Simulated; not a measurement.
# Yb2Fe4, PBE +U: a self-consistent calculation at fixed positions

Program: an electronic-structure code (development build), plane waves with its own PAW datasets. The cell is strained, with displaced atoms. It was generated, and needn't be a real material.

## Input

Lengths are in Å, energies in eV and positions fractional. Keys for the starting density, mixing and convergence are left out.

```yaml
crystal:
  lattice:
    - [-0.035416, 3.51888, 3.385559]
    - [3.678763, -0.12698, 3.477122]
    - [3.53136, 3.463041, 0.020424]
  atoms:
    - { symbol: Yb, position: [0.002817, 0.995981, 0.003429], spin: 1.0 }
    - { symbol: Yb, position: [0.258952, 0.241252, 0.256668], spin: 1.0 }
    - { symbol: Fe, position: [0.6189, 0.610355, 0.636774], spin: 4.0 }
    - { symbol: Fe, position: [0.123739, 0.640372, 0.626353], spin: 4.0 }
    - { symbol: Fe, position: [0.620942, 0.617469, 0.133257], spin: 4.0 }
    - { symbol: Fe, position: [0.631813, 0.126703, 0.623809], spin: 4.0 }
kpoints:
  mp_grid: { grid: [5, 4, 5], shift: [0.5, 0.0, 0.5] }
magnetization:
  spin_polarized: true
scf:
  occupations: { method: fermi_dirac }
hamiltonian:
  pseudopotentials: { kind: paw }
  xc: pbe
  hubbard:
    projectors: all-electron-ortho-atomic
    sites:
      - { species: Fe, l: d, u: 3.06, j: 0.46 }
      - { species: Yb, l: f, u: 7.42, j: 0.69 }
basis:
  ecutwfc: 420
```

## Result

- Free energy: -45501.8186 eV per cell, -7583.6364 eV per atom (its zero depends on the PAW datasets)
- Energy extrapolated to zero smearing: -45501.7520 eV per cell
- Valence electrons: 112
- k-points at the start of the run: 51
- Spin: collinear
- Total spin moment of the cell: about 9.7 μB

Electrons near each atom are the smooth valence density's integral over a sphere (radii in Å: Yb 1.40, Fe 1.40). The spheres may overlap, only waves up to 11 Å⁻¹ are summed, and the values aren't ionic charges. The spin moments are the program's own, from other spheres that don't overlap.

| Atom | Electrons | Spin moment, μB |
|---|---|---|
| Yb 1 | 22.46 | -0.07 |
| Yb 2 | 22.48 | -0.06 |
| Fe 3 | 15.95 | 2.43 |
| Fe 4 | 15.92 | 2.49 |
| Fe 5 | 15.94 | 2.48 |
| Fe 6 | 15.88 | 2.50 |

Long-wave Fourier components of the smooth valence density, as its integral over the cell times exp(-iG·r), in electrons:

| h k l | d, Å | Re | Im |
|---|---|---|---|
| 0 1 0 | 4.214 | 1.20 | -0.63 |
| 1 0 0 | 4.069 | -0.66 | -0.98 |
| 1 1 1 | 4.022 | -0.28 | 1.95 |
| 0 0 1 | 3.992 | -0.08 | -0.70 |
| 0 1 1 | 3.618 | -1.00 | -0.11 |
| 1 0 1 | 3.550 | -0.48 | 1.07 |
| 1 1 0 | 3.419 | 4.26 | 0.21 |
| 1 -1 0 | 2.600 | 30.1 | -3.86 |
| 1 2 1 | 2.525 | 29.4 | -1.86 |
| 0 1 -1 | 2.487 | 29.0 | 2.05 |
| 1 1 2 | 2.473 | 28.9 | -2.72 |
| 1 0 -1 | 2.447 | 28.8 | -0.47 |
| 2 1 1 | 2.440 | 28.7 | -2.36 |
| 0 2 1 | 2.221 | 26.2 | 25.5 |

This state isn't known to be the ground state.
